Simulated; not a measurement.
# F2, PBE: a self-consistent calculation at fixed positions

Program: an electronic-structure code (development build), plane waves with its own PAW datasets. The system is an isolated atom, molecule or cluster in a periodic box.

## Input

Lengths are in Å, energies in eV and positions fractional. Keys for the starting density, mixing and convergence are left out.

```yaml
crystal:
  lattice:
    - [9.109458, 0.0, 0.0]
    - [0.0, 12.149607, 0.0]
    - [0.0, 0.0, 9.803547]
  atoms:
    - { symbol: F, position: [0.773781, 0.064611, 0.91106] }
    - { symbol: F, position: [0.862686, 0.024217, 0.810802] }
kpoints:
  mp_grid: { grid: [1, 1, 1], shift: [0.0, 0.0, 0.0] }
magnetization:
  spin_polarized: false
scf:
  occupations: { method: fermi_dirac }
  lower_state_search: "off"
hamiltonian:
  pseudopotentials: { kind: paw }
  xc: pbe
basis:
  ecutwfc: 420
```

## Result

- Free energy: -1611.1396 eV per cell, -805.5698 eV per atom (its zero depends on the PAW datasets)
- Energy extrapolated to zero smearing: -1611.1396 eV per cell
- Valence electrons: 14
- k-points at the start of the run: 1
- Spin: not polarised

Electrons near each atom are the smooth valence density's integral over a sphere (radii in Å: F 0.96). The spheres may overlap, only waves up to 11 Å⁻¹ are summed, and the values aren't ionic charges.

| Atom | Electrons |
|---|---|
| F 1 | 6.68 |
| F 2 | 6.68 |

Long-wave Fourier components of the smooth valence density, as its integral over the cell times exp(-iG·r), in electrons:

| h k l | d, Å | Re | Im |
|---|---|---|---|
| 0 1 0 | 12.150 | 13.1 | -3.75 |
| 0 0 1 | 9.803 | 8.31 | 9.92 |
| 1 0 0 | 9.110 | 5.41 | 11.8 |
| 0 1 1 | 7.630 | 10.0 | 6.77 |
| 0 1 -1 | 7.630 | 5.32 | -12.0 |
| 1 1 0 | 7.288 | 8.54 | 9.98 |
| 1 -1 0 | 7.288 | 1.82 | 12.1 |
| 1 0 1 | 6.673 | -5.65 | 11.9 |
| 1 0 -1 | 6.673 | 10.5 | 2.90 |
| 0 2 0 | 6.075 | 10.7 | -6.66 |
| 1 1 1 | 5.849 | -2.10 | 12.6 |
| 1 1 -1 | 5.849 | 11.5 | -0.12 |
| 1 -1 1 | 5.849 | -8.51 | 9.63 |
| 1 -1 -1 | 5.849 | 8.31 | 5.06 |

This state isn't known to be the ground state.
